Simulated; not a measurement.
# Ce2Hg2, r2SCAN +U: a self-consistent calculation at fixed positions

Program: an electronic-structure code (development build), plane waves with its own PAW datasets. The cell matches entry 1525026 of the Crystallography Open Database, at 0.966 times its volume per atom.

## Input

Lengths are in Å, energies in eV and positions fractional. Keys for the starting density, mixing and convergence are left out.

```yaml
crystal:
  lattice:
    - [3.76480689, 0.0, 0.0]
    - [0.0, 3.76480689, 0.0]
    - [0.0, 0.0, 7.52961377]
  atoms:
    - { symbol: Ce, position: [0.0, 0.0, 0.0], spin: 1.0 }
    - { symbol: Ce, position: [0.0, 0.0, 0.5], spin: 1.0 }
    - { symbol: Hg, position: [0.5, 0.5, 0.25], spin: 0.0 }
    - { symbol: Hg, position: [0.5, 0.5, 0.75], spin: 0.0 }
kpoints:
  mp_grid: { grid: [5, 5, 3], shift: [0.5, 0.5, 0.0] }
magnetization:
  spin_polarized: true
scf:
  occupations: { method: fermi_dirac }
hamiltonian:
  pseudopotentials: { kind: paw }
  xc: r2scan
  hubbard:
    projectors: all-electron-ortho-atomic
    sites: [{ species: Ce, l: f, u_eff: 7.35 }]
basis:
  ecutwfc: 500
```

## Result

- Free energy: -40836.2169 eV per cell, -10209.0542 eV per atom (its zero depends on the PAW datasets)
- Energy extrapolated to zero smearing: -40836.1711 eV per cell
- Valence electrons: 64
- k-points at the start of the run: 38 (the crystal's symmetry wasn't imposed)
- Spin: collinear
- Total spin moment of the cell: about 3.2 μB

Electrons near each atom are the smooth valence density's integral over a sphere (radii in Å: Ce 1.40, Hg 1.40). The spheres may overlap, only waves up to 11 Å⁻¹ are summed, and the values aren't ionic charges. The spin moments are the program's own, from other spheres that don't overlap.

| Atom | Electrons | Spin moment, μB |
|---|---|---|
| Ce 1 | 9.33 | 1.27 |
| Ce 2 | 9.33 | 1.27 |
| Hg 3 | 18.74 | 0.04 |
| Hg 4 | 18.74 | 0.04 |

Long-wave Fourier components of the smooth valence density, as its integral over the cell times exp(-iG·r), in electrons:

| h k l | d, Å | Re | Im |
|---|---|---|---|
| 0 1 0 | 3.765 | -16.9 | 0.00 |
| 1 0 0 | 3.765 | -16.9 | 0.00 |
| 0 0 2 | 3.765 | -16.9 | 0.00 |
| 1 1 0 | 2.662 | 29.6 | 0.00 |
| 1 -1 0 | 2.662 | 29.5 | 0.00 |
| 0 1 2 | 2.662 | 29.6 | 0.00 |
| 0 1 -2 | 2.662 | 29.6 | 0.00 |
| 1 0 2 | 2.662 | 29.6 | 0.00 |
| 1 0 -2 | 2.662 | 29.6 | 0.00 |
| 1 1 2 | 2.174 | -13.1 | 0.00 |
| 1 1 -2 | 2.174 | -13.1 | 0.00 |
| 1 -1 2 | 2.174 | -13.0 | 0.00 |
| 1 -1 -2 | 2.174 | -13.1 | 0.00 |
| 0 2 0 | 1.882 | 16.3 | 0.00 |

This state isn't known to be the ground state. An open f shell has many self-consistent states, and a run often ends in a higher one.
